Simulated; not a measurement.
# H, HSE06: a self-consistent calculation at fixed positions

Program: an electronic-structure code (development build), plane waves with its own PAW datasets. The system is an isolated atom, molecule or cluster in a periodic box.

## Input

Lengths are in Å, energies in eV and positions fractional. Keys for the starting density, mixing and convergence are left out.

```yaml
crystal:
  lattice:
    - [7.552525, 0.0, 0.0]
    - [0.0, 7.87088, 0.0]
    - [0.0, 0.0, 8.027839]
  atoms:
    - { symbol: H, position: [0.5, 0.5, 0.5], spin: 1.0 }
kpoints:
  mp_grid: { grid: [1, 1, 1], shift: [0, 0, 0] }
magnetization:
  spin_polarized: true
scf:
  occupations: { method: fermi_dirac }
hamiltonian:
  pseudopotentials: { kind: paw }
  xc: hse06
basis:
  ecutwfc: 420
```

## Result

- Free energy: -13.6330 eV per cell, -13.6330 eV per atom (its zero depends on the PAW datasets)
- Valence electrons: 1
- k-points at the start of the run: 1
- Spin: collinear
- Total spin moment of the cell: about 1.0 μB

Electrons near each atom are the smooth valence density's integral over a sphere (radii in Å: H 0.66). The spheres may overlap, only waves up to 11 Å⁻¹ are summed, and the values aren't ionic charges. The spin moments are the program's own, from other spheres that don't overlap.

| Atom | Electrons | Spin moment, μB |
|---|---|---|
| H 1 | 0.45 | 1.00 |

Long-wave Fourier components of the smooth valence density, as its integral over the cell times exp(-iG·r), in electrons:

| h k l | d, Å | Re | Im |
|---|---|---|---|
| 0 0 1 | 8.028 | -0.92 | 0.00 |
| 0 1 0 | 7.871 | -0.91 | 0.00 |
| 1 0 0 | 7.553 | -0.91 | 0.00 |
| 0 1 1 | 5.620 | 0.84 | 0.00 |
| 0 1 -1 | 5.620 | 0.84 | 0.00 |
| 1 0 1 | 5.501 | 0.83 | 0.00 |
| 1 0 -1 | 5.501 | 0.83 | 0.00 |
| 1 1 0 | 5.449 | 0.83 | 0.00 |
| 1 -1 0 | 5.449 | 0.83 | 0.00 |
| 1 1 1 | 4.509 | -0.77 | 0.00 |
| 1 1 -1 | 4.509 | -0.77 | 0.00 |
| 1 -1 1 | 4.509 | -0.77 | 0.00 |
| 1 -1 -1 | 4.509 | -0.77 | 0.00 |
| 0 0 2 | 4.014 | 0.72 | 0.00 |

This state isn't known to be the ground state.
